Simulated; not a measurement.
# BeCa4As2, ωPBEh: a self-consistent calculation at fixed positions

Program: an electronic-structure code (development build), plane waves with its own PAW datasets. The cell is a known structure type with other elements put in, then strained and with its atoms displaced. It was generated, and needn't be a real material.

## Input

Lengths are in Å, energies in eV and positions fractional. Keys for the starting density, mixing and convergence are left out.

```yaml
crystal:
  lattice:
    - [2.687227, 4.561438, 0.032219]
    - [-2.667597, 4.550105, 0.003533]
    - [0.036884, -3.005928, 7.953553]
  atoms:
    - { symbol: Be, position: [0.015532, 0.976141, 0.005515] }
    - { symbol: Ca, position: [0.373046, 0.380998, 0.149611] }
    - { symbol: Ca, position: [0.609151, 0.633176, 0.867696] }
    - { symbol: As, position: [0.100187, 0.09269, 0.243295] }
    - { symbol: As, position: [0.892732, 0.911946, 0.742486] }
    - { symbol: Ca, position: [0.192824, 0.221308, 0.615491] }
    - { symbol: Ca, position: [0.793138, 0.757408, 0.369619] }
kpoints:
  mp_grid: { grid: [2, 2, 1], shift: [0, 0, 0] }
magnetization:
  spin_polarized: false
scf:
  occupations: { method: gaussian, width: 0.0484 }
hamiltonian:
  pseudopotentials: { kind: paw }
  xc: wpbeh
basis:
  ecutwfc: 420
```

## Result

The hybrid ran on the mesh above. Its free energy and density were then corrected to a 4×4×3 mesh, by adding the change that a PBE run showed between the two meshes.

- Free energy: -17083.8872 eV per cell, -2440.5553 eV per atom (its zero depends on the PAW datasets)
- Valence electrons: 72
- k-points at the start of the run: 4
- Spin: not polarised

Electrons near each atom are the smooth valence density's integral over a sphere (radii in Å: Be 1.31, Ca 1.40, As 1.40). The spheres may overlap, only waves up to 11 Å⁻¹ are summed, and the values aren't ionic charges.

| Atom | Electrons |
|---|---|
| Be 1 | 2.32 |
| Ca 2 | 8.38 |
| Ca 3 | 8.35 |
| As 4 | 14.29 |
| As 5 | 14.15 |
| Ca 6 | 8.36 |
| Ca 7 | 8.39 |

Long-wave Fourier components of the smooth valence density, as its integral over the cell times exp(-iG·r), in electrons:

| h k l | d, Å | Re | Im |
|---|---|---|---|
| 0 0 1 | 7.965 | 0.15 | -1.28 |
| 1 0 0 | 4.552 | 14.7 | -0.10 |
| 0 1 0 | 4.520 | 13.5 | 0.46 |
| 1 1 -1 | 4.469 | 18.7 | -1.14 |
| 0 1 -1 | 4.307 | 4.72 | -0.77 |
| 1 0 -1 | 4.294 | 4.15 | -0.29 |
| 1 1 0 | 4.268 | -2.77 | -1.27 |
| 0 0 2 | 3.982 | -24.7 | -1.87 |
| 1 0 1 | 3.681 | -20.1 | -0.57 |
| 0 1 1 | 3.639 | -16.3 | 1.91 |
| 1 1 -2 | 3.609 | -14.5 | -0.65 |
| 0 1 -2 | 3.326 | 4.36 | 2.45 |
| 1 1 1 | 3.310 | 0.93 | 0.34 |
| 1 0 -2 | 3.302 | 4.41 | 2.14 |

This state isn't known to be the ground state.
